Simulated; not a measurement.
# S2, ωPBEh: a self-consistent calculation at fixed positions

Program: an electronic-structure code (development build), plane waves with its own PAW datasets. The cell is a known structure type with other elements put in, then strained and with its atoms displaced. It was generated, and needn't be a real material.

## Input

Lengths are in Å, energies in eV and positions fractional. Keys for the starting density, mixing and convergence are left out.

```yaml
crystal:
  lattice:
    - [3.27062, -0.039582, 0.050035]
    - [-1.669589, 2.843734, -0.048301]
    - [0.078352, -0.042102, 5.111681]
  atoms:
    - { symbol: S, position: [0.228526, 0.598006, 0.200304] }
    - { symbol: S, position: [0.588597, 0.275705, 0.762689] }
kpoints:
  mp_grid: { grid: [4, 4, 2], shift: [0, 0, 0] }
magnetization:
  spin_polarized: false
scf:
  occupations: { method: methfessel_paxton, width: 0.1228 }
hamiltonian:
  pseudopotentials: { kind: paw }
  xc: wpbeh
basis:
  ecutwfc: 420
```

## Result

The hybrid ran on the mesh above. Its free energy and density were then corrected to a 6×6×4 mesh, by adding the change that a PBE run showed between the two meshes.

- Free energy: -1802.2826 eV per cell, -901.1413 eV per atom (its zero depends on the PAW datasets)
- Valence electrons: 12
- k-points at the start of the run: 20
- Spin: not polarised

Electrons near each atom are the smooth valence density's integral over a sphere (radii in Å: S 1.32). The spheres may overlap, only waves up to 11 Å⁻¹ are summed, and the values aren't ionic charges.

| Atom | Electrons |
|---|---|
| S 1 | 4.71 |
| S 2 | 4.71 |

Long-wave Fourier components of the smooth valence density, as its integral over the cell times exp(-iG·r), in electrons:

| h k l | d, Å | Re | Im |
|---|---|---|---|
| 0 0 1 | 5.109 | 1.72 | 0.20 |
| 1 -1 0 | 2.859 | -2.35 | -0.42 |
| 0 1 0 | 2.823 | -2.08 | -0.87 |
| 1 0 0 | 2.800 | -1.50 | -0.97 |
| 0 0 2 | 2.555 | -3.19 | -0.76 |
| 1 -1 1 | 2.532 | 2.30 | 0.69 |
| 0 1 -1 | 2.488 | -2.87 | -0.83 |
| 1 0 1 | 2.474 | -2.39 | -1.98 |
| 1 -1 -1 | 2.459 | -2.91 | -0.18 |
| 0 1 1 | 2.454 | 1.95 | 1.10 |
| 1 0 -1 | 2.437 | 2.18 | 1.08 |
| 1 -1 2 | 1.938 | 0.99 | 0.43 |
| 0 1 -2 | 1.909 | 0.18 | 0.03 |
| 1 0 2 | 1.905 | 0.06 | 0.07 |

This state isn't known to be the ground state.
